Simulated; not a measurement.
# Cs2Cl6Au2, a composed functional: a self-consistent calculation at fixed positions

Program: an electronic-structure code (development build), plane waves with its own PAW datasets. The cell is a slab in vacuum. It was generated, and needn't be a real material.

## Input

Lengths are in Å, energies in eV and positions fractional. Keys for the starting density, mixing and convergence are left out.

```yaml
crystal:
  lattice:
    - [7.017592, 0.0, 0.0]
    - [-3.210532, -6.32735, 0.0]
    - [0.0, 0.0, 18.361307]
  atoms:
    - { symbol: Cs, position: [0.551402, 0.578275, 0.289477] }
    - { symbol: Cs, position: [0.16597, 0.889075, 0.123118] }
    - { symbol: Cl, position: [0.052654, 0.594508, 0.292408] }
    - { symbol: Cl, position: [0.171398, 0.404989, 0.117482] }
    - { symbol: Cl, position: [0.654792, 0.875127, 0.118856] }
    - { symbol: Cl, position: [0.54927, 0.073531, 0.295814] }
    - { symbol: Au, position: [0.47829, 0.54898, 0.041886] }
    - { symbol: Cl, position: [0.016785, 0.10996, 0.27291] }
    - { symbol: Cl, position: [0.696934, 0.364347, 0.13734] }
    - { symbol: Au, position: [0.855974, 0.235567, 0.2075] }
kpoints:
  mp_grid: { grid: [3, 3, 1], shift: [0.5, 0.0, 0.0] }
magnetization:
  spin_polarized: false
scf:
  occupations: { method: methfessel_paxton, width: 0.1923 }
  lower_state_search: "off"
hamiltonian:
  pseudopotentials: { kind: paw }
  xc: { exchange: r2scan, correlation: pbesol }
basis:
  ecutwfc: 500
```

## Result

- Free energy: -44274.8986 eV per cell, -4427.4899 eV per atom (its zero depends on the PAW datasets)
- Energy extrapolated to zero smearing: -44274.9022 eV per cell
- Valence electrons: 98
- k-points at the start of the run: 5
- Spin: not polarised

Electrons near each atom are the smooth valence density's integral over a sphere (radii in Å: Cs 1.40, Cl 1.28, Au 1.40). The spheres may overlap, only waves up to 11 Å⁻¹ are summed, and the values aren't ionic charges.

| Atom | Electrons |
|---|---|
| Cs 1 | 6.69 |
| Cs 2 | 6.69 |
| Cl 3 | 6.18 |
| Cl 4 | 6.27 |
| Cl 5 | 6.21 |
| Cl 6 | 6.17 |
| Au 7 | 17.69 |
| Cl 8 | 6.45 |
| Cl 9 | 6.42 |
| Au 10 | 18.11 |

Long-wave Fourier components of the smooth valence density, as the integral over the cell of the density times exp(-iG·r), in electrons:

| h k l | d, Å | Re | Im |
|---|---|---|---|
| 0 0 1 | 18.361 | 36.8 | -72.1 |
| 0 0 2 | 9.181 | -24.0 | -32.9 |
| 0 1 0 | 6.327 | -14.9 | -10.9 |
| 1 0 0 | 6.258 | -5.72 | 11.8 |
| 0 0 3 | 6.120 | -1.16 | 0.57 |
| 1 -1 0 | 6.013 | 0.13 | 20.6 |
| 0 1 1 | 5.982 | -28.2 | 4.23 |
| 0 1 -1 | 5.982 | 0.58 | -2.46 |
| 1 0 1 | 5.923 | 1.53 | -5.62 |
| 1 0 -1 | 5.923 | -25.0 | 6.13 |
| 1 -1 1 | 5.714 | 24.7 | 20.2 |
| 1 -1 -1 | 5.714 | -3.35 | 0.90 |
| 0 1 2 | 5.210 | -19.1 | 24.4 |
| 0 1 -2 | 5.210 | -7.81 | 12.9 |

This state isn't known to be the ground state.
